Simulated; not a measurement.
# VF3K, a composed functional: a self-consistent calculation at fixed positions

Program: an electronic-structure code (development build), plane waves with its own PAW datasets. The cell is strained, with displaced atoms. It was generated, and needn't be a real material.

## Input

Lengths are in Å, energies in eV and positions fractional. Keys for the starting density, mixing and convergence are left out.

```yaml
crystal:
  lattice:
    - [4.203269, -0.006982, 0.02521]
    - [-0.006982, 4.13167, -0.034827]
    - [0.02521, -0.034827, 4.168261]
  atoms:
    - { symbol: V, position: [0.48484, 0.568498, 0.516529] }
    - { symbol: F, position: [0.512421, 0.476332, 0.000602] }
    - { symbol: F, position: [0.025215, 0.5314, 0.486297] }
    - { symbol: F, position: [0.512753, 0.980809, 0.445258] }
    - { symbol: K, position: [0.011509, 0.991203, 0.069665] }
kpoints:
  mp_grid: { grid: [4, 4, 4], shift: [0.0, 0.5, 0.0] }
magnetization:
  spin_polarized: false
scf:
  occupations: { method: fermi_dirac, width: 0.0633 }
  lower_state_search: "off"
hamiltonian:
  pseudopotentials: { kind: paw }
  xc: { exchange: { slater: 0.52, b88: 0.48 }, correlation: vwn5 }
basis:
  ecutwfc: 420
```

## Result

- Free energy: -6848.9886 eV per cell, -1369.7977 eV per atom (its zero depends on the PAW datasets)
- Energy extrapolated to zero smearing: -6848.9181 eV per cell
- Valence electrons: 43
- k-points at the start of the run: 32
- Spin: not polarised

Electrons near each atom are the smooth valence density's integral over a sphere (radii in Å: V 1.40, F 0.96, K 1.40). The spheres may overlap, only waves up to 11 Å⁻¹ are summed, and the values aren't ionic charges.

| Atom | Electrons |
|---|---|
| V 1 | 12.86 |
| F 2 | 6.70 |
| F 3 | 6.73 |
| F 4 | 6.80 |
| K 5 | 7.86 |

Long-wave Fourier components of the smooth valence density, as its integral over the cell times exp(-iG·r), in electrons:

| h k l | d, Å | Re | Im |
|---|---|---|---|
| 1 0 0 | 4.203 | -9.87 | -1.42 |
| 0 0 1 | 4.168 | -9.97 | -4.35 |
| 0 1 0 | 4.131 | -8.86 | 5.58 |
| 1 0 1 | 2.977 | 7.07 | -0.25 |
| 0 1 -1 | 2.959 | 6.85 | -1.48 |
| 1 -1 0 | 2.951 | 6.59 | 3.20 |
| 1 0 -1 | 2.942 | 6.96 | 2.92 |
| 1 1 0 | 2.942 | 7.70 | -0.77 |
| 0 1 1 | 2.910 | 6.76 | -9.86 |
| 1 -1 1 | 2.432 | 11.0 | -4.96 |
| 1 1 -1 | 2.407 | 10.3 | 0.15 |
| 1 1 1 | 2.399 | 10.9 | 2.14 |
| 1 -1 -1 | 2.385 | 11.5 | -6.68 |
| 2 0 0 | 2.102 | 21.5 | -1.95 |

This state isn't known to be the ground state.
